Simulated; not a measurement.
# S4Cu2, PBE0: a self-consistent calculation at fixed positions

Program: an electronic-structure code (development build), plane waves with its own PAW datasets. The cell is a known structure type with other elements put in, at an estimated volume. It was generated, and needn't be a real material.

## Input

Lengths are in Å, energies in eV and positions fractional. Keys for the starting density, mixing and convergence are left out.

```yaml
crystal:
  lattice:
    - [5.63660278, 0.0, 0.0]
    - [0.0, 5.63660278, 0.0]
    - [0.0, 0.0, 3.63493364]
  atoms:
    - { symbol: S, position: [0.327, 0.327, 0.0] }
    - { symbol: S, position: [0.173, 0.827, 0.5] }
    - { symbol: S, position: [0.673, 0.673, 0.0] }
    - { symbol: S, position: [0.827, 0.173, 0.5] }
    - { symbol: Cu, position: [0.0, 0.0, 0.0], spin: 1.0 }
    - { symbol: Cu, position: [0.5, 0.5, 0.5], spin: -1.0 }
kpoints:
  mp_grid: { grid: [2, 2, 3], shift: [0, 0, 0] }
magnetization:
  spin_polarized: true
scf:
  occupations: { method: fermi_dirac }
hamiltonian:
  pseudopotentials: { kind: paw }
  xc: pbe0
basis:
  ecutwfc: 420
```

## Result

The hybrid ran on the mesh above. Its free energy and density were then corrected to a 3×3×5 mesh, by adding the change that a PBE run showed between the two meshes.

- Free energy: -16856.7384 eV per cell, -2809.4564 eV per atom (its zero depends on the PAW datasets)
- Valence electrons: 62
- k-points at the start of the run: 6
- Spin: collinear
- Total spin moment of the cell: about -0.7 μB

Electrons near each atom are the smooth valence density's integral over a sphere (radii in Å: S 1.32, Cu 1.40). The spheres may overlap, only waves up to 11 Å⁻¹ are summed, and the values aren't ionic charges. The spin moments are the program's own, from other spheres that don't overlap.

| Atom | Electrons | Spin moment, μB |
|---|---|---|
| S 1 | 5.14 | -0.01 |
| S 2 | 5.09 | -0.22 |
| S 3 | 5.14 | -0.01 |
| S 4 | 5.09 | -0.22 |
| Cu 5 | 18.89 | 0.01 |
| Cu 6 | 18.89 | 0.01 |

Long-wave Fourier components of the smooth valence density, as its integral over the cell times exp(-iG·r), in electrons:

| h k l | d, Å | Re | Im |
|---|---|---|---|
| 0 1 0 | 5.637 | -0.04 | 0.00 |
| 1 0 0 | 5.637 | -0.04 | 0.00 |
| 1 1 0 | 3.986 | 35.1 | 0.00 |
| 1 -1 0 | 3.986 | 35.2 | 0.00 |
| 0 0 1 | 3.635 | 0.13 | 0.00 |
| 0 1 1 | 3.055 | 24.4 | 0.00 |
| 0 1 -1 | 3.055 | 24.4 | 0.00 |
| 1 0 1 | 3.055 | 24.4 | 0.00 |
| 1 0 -1 | 3.055 | 24.4 | 0.00 |
| 0 2 0 | 2.818 | 23.2 | 0.00 |
| 2 0 0 | 2.818 | 23.2 | 0.00 |
| 1 1 1 | 2.686 | -6.35 | 0.00 |
| 1 1 -1 | 2.686 | -6.35 | 0.00 |
| 1 -1 1 | 2.686 | 6.24 | 0.00 |

This state isn't known to be the ground state.
